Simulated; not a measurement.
# ZrSnPdHf2Zn4, PBE: a self-consistent calculation at fixed positions

Program: an electronic-structure code (development build), plane waves with its own PAW datasets. The cell is a stack of two films. It was generated, and needn't be a real material.

## Input

Lengths are in Å, energies in eV and positions fractional. Keys for the starting density, mixing and convergence are left out.

```yaml
crystal:
  lattice:
    - [4.850833, -0.135238, -0.107925]
    - [-2.542536, 4.37725, 0.027637]
    - [-0.201538, -0.056765, 8.912119]
  atoms:
    - { symbol: Zr, position: [0.070682, 0.768834, 0.095678] }
    - { symbol: Sn, position: [0.403197, 0.470763, 0.194427] }
    - { symbol: Pd, position: [0.792255, 0.130489, 0.264247] }
    - { symbol: Hf, position: [0.508399, 0.566801, 0.483294] }
    - { symbol: Hf, position: [0.213632, 0.903741, 0.653499] }
    - { symbol: Zn, position: [0.177397, 0.38542, 0.86546] }
    - { symbol: Zn, position: [0.722969, 0.38334, 0.83025] }
    - { symbol: Zn, position: [0.801424, 0.136113, 0.564747] }
    - { symbol: Zn, position: [0.589427, 0.81185, 0.823657] }
kpoints:
  mp_grid: { grid: [5, 4, 2], shift: [0.0, 0.5, 0.5] }
magnetization:
  spin_polarized: false
scf:
  occupations: { method: fermi_dirac }
  lower_state_search: "off"
hamiltonian:
  pseudopotentials: { kind: paw }
  xc: pbe
basis:
  ecutwfc: 420
```

## Result

- Free energy: -61897.4114 eV per cell, -6877.4902 eV per atom (its zero depends on the PAW datasets)
- Energy extrapolated to zero smearing: -61897.3029 eV per cell
- Valence electrons: 144
- k-points at the start of the run: 20
- Spin: not polarised

Electrons near each atom are the smooth valence density's integral over a sphere (radii in Å: Zr 1.40, Sn 1.40, Pd 1.40, Hf 1.40, Zn 1.40). The spheres may overlap, only waves up to 11 Å⁻¹ are summed, and the values aren't ionic charges.

| Atom | Electrons |
|---|---|
| Zr 1 | 9.81 |
| Sn 2 | 12.55 |
| Pd 3 | 17.18 |
| Hf 4 | 23.93 |
| Hf 5 | 23.96 |
| Zn 6 | 11.67 |
| Zn 7 | 11.55 |
| Zn 8 | 11.54 |
| Zn 9 | 11.69 |

Long-wave Fourier components of the smooth valence density, as its integral over the cell times exp(-iG·r), in electrons:

| h k l | d, Å | Re | Im |
|---|---|---|---|
| 0 0 1 | 8.905 | -18.9 | 15.6 |
| 0 0 2 | 4.452 | -12.0 | -8.29 |
| 1 -1 0 | 4.324 | 5.05 | 16.5 |
| 0 1 0 | 4.304 | -5.86 | 4.52 |
| 1 0 0 | 4.123 | -16.0 | 0.88 |
| 1 -1 -1 | 3.941 | -24.5 | 7.72 |
| 0 1 -1 | 3.897 | 3.72 | -13.7 |
| 0 1 1 | 3.854 | -17.8 | 3.98 |
| 1 -1 1 | 3.840 | 7.70 | -14.1 |
| 1 0 -1 | 3.808 | 3.07 | -4.46 |
| 1 0 1 | 3.679 | 27.0 | -1.17 |
| 1 -1 -2 | 3.155 | 41.8 | -7.93 |
| 0 1 -2 | 3.117 | -29.8 | 34.2 |
| 1 0 -2 | 3.096 | 13.1 | 10.4 |

This state isn't known to be the ground state.
